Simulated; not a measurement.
# Ba3NiSn2O9, a composed functional: a self-consistent calculation at fixed positions

Program: an electronic-structure code (development build), plane waves with its own PAW datasets. The cell is a known structure type with other elements put in, at an estimated volume. It was generated, and needn't be a real material.

## Input

Lengths are in Å, energies in eV and positions fractional. Keys for the starting density, mixing and convergence are left out.

```yaml
crystal:
  lattice:
    - [5.907867, 0.0, 0.0]
    - [-2.953928, 5.116364, 0.0]
    - [0.0, 0.0, 7.26256]
  atoms:
    - { symbol: Ba, position: [0.33333, 0.66667, 0.6635] }
    - { symbol: Ba, position: [0.66667, 0.33333, 0.3365] }
    - { symbol: Ba, position: [0.0, 0.0, 0.0] }
    - { symbol: Ni, position: [0.0, 0.0, 0.5] }
    - { symbol: Sn, position: [0.33333, 0.66667, 0.1774] }
    - { symbol: Sn, position: [0.66667, 0.33333, 0.8226] }
    - { symbol: O, position: [0.5, 0.0, 0.0] }
    - { symbol: O, position: [0.0, 0.5, 0.0] }
    - { symbol: O, position: [0.5, 0.5, 0.0] }
    - { symbol: O, position: [0.16954, 0.3391, 0.3257] }
    - { symbol: O, position: [0.6609, 0.83044, 0.3257] }
    - { symbol: O, position: [0.16956, 0.83046, 0.3257] }
    - { symbol: O, position: [0.3391, 0.16954, 0.6743] }
    - { symbol: O, position: [0.83044, 0.6609, 0.6743] }
    - { symbol: O, position: [0.83046, 0.16956, 0.6743] }
kpoints:
  mp_grid: { grid: [4, 4, 3], shift: [0.0, 0.0, 0.5] }
magnetization:
  spin_polarized: false
scf:
  occupations: { method: fermi_dirac }
  lower_state_search: "off"
hamiltonian:
  pseudopotentials: { kind: paw }
  xc: { exchange: r2scan, correlation: pbesol }
basis:
  ecutwfc: 500
```

## Result

- Free energy: -41006.7272 eV per cell, -2733.7818 eV per atom (its zero depends on the PAW datasets)
- Energy extrapolated to zero smearing: -41006.6433 eV per cell
- Valence electrons: 130
- k-points at the start of the run: 9
- Spin: not polarised

Electrons near each atom are the smooth valence density's integral over a sphere (radii in Å: Ba 1.40, Ni 1.38, Sn 1.40, O 0.95). The spheres may overlap, only waves up to 11 Å⁻¹ are summed, and the values aren't ionic charges.

| Atom | Electrons |
|---|---|
| Ba 1 | 7.33 |
| Ba 2 | 7.33 |
| Ba 3 | 7.34 |
| Ni 4 | 17.14 |
| Sn 5 | 12.70 |
| Sn 6 | 12.70 |
| O 7 | 5.70 |
| O 8 | 5.70 |
| O 9 | 5.70 |
| O 10 | 5.68 |
| O 11 | 5.68 |
| O 12 | 5.68 |
| O 13 | 5.68 |
| O 14 | 5.68 |
| O 15 | 5.68 |

Long-wave Fourier components of the smooth valence density, as its integral over the cell times exp(-iG·r), in electrons:

| h k l | d, Å | Re | Im |
|---|---|---|---|
| 0 0 1 | 7.263 | -4.77 | 0.00 |
| 1 0 0 | 5.116 | 4.19 | 0.00 |
| 0 1 0 | 5.116 | 4.19 | 0.00 |
| 1 -1 0 | 5.116 | 4.19 | 0.00 |
| 1 0 1 | 4.183 | -34.5 | 0.00 |
| 1 0 -1 | 4.183 | -2.66 | 0.00 |
| 0 1 1 | 4.183 | -2.66 | 0.00 |
| 0 1 -1 | 4.183 | -34.5 | 0.00 |
| 1 -1 1 | 4.183 | -2.66 | 0.00 |
| 1 -1 -1 | 4.183 | -34.5 | 0.00 |
| 0 0 2 | 3.631 | 1.08 | 0.00 |
| 0 1 2 | 2.961 | 25.5 | 0.00 |
| 0 1 -2 | 2.961 | 6.86 | 0.00 |
| 1 0 2 | 2.961 | 6.86 | 0.00 |

This state isn't known to be the ground state.
